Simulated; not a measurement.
# Ge2Fe2F4S4, BLYP: a self-consistent calculation at fixed positions

Program: an electronic-structure code (development build), plane waves with its own PAW datasets. The cell is disordered. It was generated, and needn't be a real material.

## Input

Lengths are in Å, energies in eV and positions fractional. Keys for the starting density, mixing and convergence are left out.

```yaml
crystal:
  lattice:
    - [5.493237, 0.295506, -0.308991]
    - [-1.655659, 5.60858, -0.276521]
    - [-0.238463, 0.723575, 6.060817]
  atoms:
    - { symbol: Ge, position: [0.299198, 0.464057, 0.977145] }
    - { symbol: Ge, position: [0.533293, 0.928821, 0.893131] }
    - { symbol: Fe, position: [0.872543, 0.26814, 0.615197] }
    - { symbol: Fe, position: [0.049655, 0.978808, 0.975857] }
    - { symbol: F, position: [0.934997, 0.68669, 0.715942] }
    - { symbol: F, position: [0.340791, 0.056892, 0.574147] }
    - { symbol: F, position: [0.244622, 0.62695, 0.640334] }
    - { symbol: F, position: [0.819806, 0.046064, 0.28174] }
    - { symbol: S, position: [0.884482, 0.428707, 0.17615] }
    - { symbol: S, position: [0.463481, 0.155084, 0.245693] }
    - { symbol: S, position: [0.606463, 0.755713, 0.496417] }
    - { symbol: S, position: [0.058515, 0.798472, 0.384629] }
kpoints:
  mp_grid: { grid: [4, 3, 3], shift: [0.5, 0.0, 0.5] }
magnetization:
  spin_polarized: false
scf:
  occupations: { method: fermi_dirac, width: 0.1078 }
  lower_state_search: "off"
hamiltonian:
  pseudopotentials: { kind: paw }
  xc: blyp
basis:
  ecutwfc: 420
```

## Result

- Free energy: -24439.5334 eV per cell, -2036.6278 eV per atom (its zero depends on the PAW datasets)
- Energy extrapolated to zero smearing: -24439.1656 eV per cell
- Valence electrons: 112
- k-points at the start of the run: 18
- Spin: not polarised

Electrons near each atom are the smooth valence density's integral over a sphere (radii in Å: Ge 1.40, Fe 1.40, F 0.96, S 1.32). The spheres may overlap, only waves up to 11 Å⁻¹ are summed, and the values aren't ionic charges.

| Atom | Electrons |
|---|---|
| Ge 1 | 12.58 |
| Ge 2 | 12.57 |
| Fe 3 | 14.88 |
| Fe 4 | 15.08 |
| F 5 | 6.67 |
| F 6 | 6.65 |
| F 7 | 6.69 |
| F 8 | 6.69 |
| S 9 | 5.10 |
| S 10 | 5.15 |
| S 11 | 5.00 |
| S 12 | 5.04 |

Long-wave Fourier components of the smooth valence density, as its integral over the cell times exp(-iG·r), in electrons:

| h k l | d, Å | Re | Im |
|---|---|---|---|
| 0 0 1 | 6.074 | 6.68 | 16.9 |
| 0 1 0 | 5.690 | 16.9 | -0.02 |
| 1 0 0 | 5.351 | 12.8 | -3.52 |
| 1 -1 0 | 4.420 | -9.70 | 11.6 |
| 0 1 1 | 4.281 | -0.46 | 0.90 |
| 1 0 -1 | 4.168 | -8.61 | -14.4 |
| 0 1 -1 | 4.035 | 11.6 | 6.65 |
| 1 0 1 | 3.878 | 1.36 | -11.4 |
| 1 -1 -1 | 3.769 | 22.8 | 14.8 |
| 1 1 0 | 3.526 | 5.85 | 4.37 |
| 1 -1 1 | 3.406 | 13.1 | -4.88 |
| 1 1 -1 | 3.064 | -5.03 | 14.4 |
| 0 0 2 | 3.037 | 14.7 | -5.28 |
| 1 1 1 | 3.035 | 6.56 | 6.68 |

This state isn't known to be the ground state.
